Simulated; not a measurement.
# Ca2Sb2Li2, a composed functional: a self-consistent calculation at fixed positions

Program: an electronic-structure code (development build), plane waves with its own PAW datasets. The cell is a known structure type with other elements put in, then strained and with its atoms displaced. It was generated, and needn't be a real material.

## Input

Lengths are in Å, energies in eV and positions fractional. Keys for the starting density, mixing and convergence are left out.

```yaml
crystal:
  lattice:
    - [4.626498, 0.085486, 0.048402]
    - [-2.239216, 3.908764, 0.005986]
    - [0.088583, 0.063793, 8.300301]
  atoms:
    - { symbol: Ca, position: [0.96206, 0.025499, 0.001242] }
    - { symbol: Ca, position: [0.985474, 0.939848, 0.507952] }
    - { symbol: Sb, position: [0.300897, 0.625867, 0.765261] }
    - { symbol: Sb, position: [0.702268, 0.328627, 0.246493] }
    - { symbol: Li, position: [0.325617, 0.718093, 0.247546] }
    - { symbol: Li, position: [0.65298, 0.318162, 0.741146] }
kpoints:
  mp_grid: { grid: [3, 3, 1], shift: [0, 0, 0] }
magnetization:
  spin_polarized: false
scf:
  occupations: { method: fermi_dirac }
hamiltonian:
  pseudopotentials: { kind: paw }
  xc: { preset: r2scan0, exx: 0.162 }
basis:
  ecutwfc: 500
```

## Result

The hybrid ran on the mesh above. Its free energy and density were then corrected to a 5×5×2 mesh, by adding the change that an r2SCAN run showed between the two meshes.

- Free energy: -17057.5872 eV per cell, -2842.9312 eV per atom (its zero depends on the PAW datasets)
- Valence electrons: 56
- k-points at the start of the run: 5
- Spin: not polarised

Electrons near each atom are the smooth valence density's integral over a sphere (radii in Å: Ca 1.40, Sb 1.40, Li 1.40). The spheres may overlap, only waves up to 11 Å⁻¹ are summed, and the values aren't ionic charges.

| Atom | Electrons |
|---|---|
| Ca 1 | 8.37 |
| Ca 2 | 8.31 |
| Sb 3 | 13.30 |
| Sb 4 | 13.31 |
| Li 5 | 2.91 |
| Li 6 | 2.84 |

Long-wave Fourier components of the smooth valence density, as the integral over the cell of the density times exp(-iG·r), in electrons:

| h k l | d, Å | Re | Im |
|---|---|---|---|
| 0 0 1 | 8.298 | 1.56 | 0.30 |
| 0 0 2 | 4.149 | -12.9 | 0.55 |
| 1 0 0 | 4.056 | 4.51 | 2.17 |
| 0 1 0 | 3.949 | -1.26 | -0.31 |
| 1 -1 0 | 3.927 | -2.68 | 2.17 |
| 1 0 1 | 3.682 | 16.0 | -0.06 |
| 1 0 -1 | 3.607 | -16.6 | 0.25 |
| 0 1 1 | 3.587 | -13.0 | -5.26 |
| 1 -1 1 | 3.564 | -14.0 | 8.46 |
| 0 1 -1 | 3.546 | 12.1 | -0.21 |
| 1 -1 -1 | 3.536 | 12.4 | 1.69 |
| 1 0 2 | 2.938 | 20.0 | 0.83 |
| 0 1 2 | 2.882 | 19.9 | 1.05 |
| 1 -1 2 | 2.867 | 20.2 | -1.27 |

This state isn't known to be the ground state.
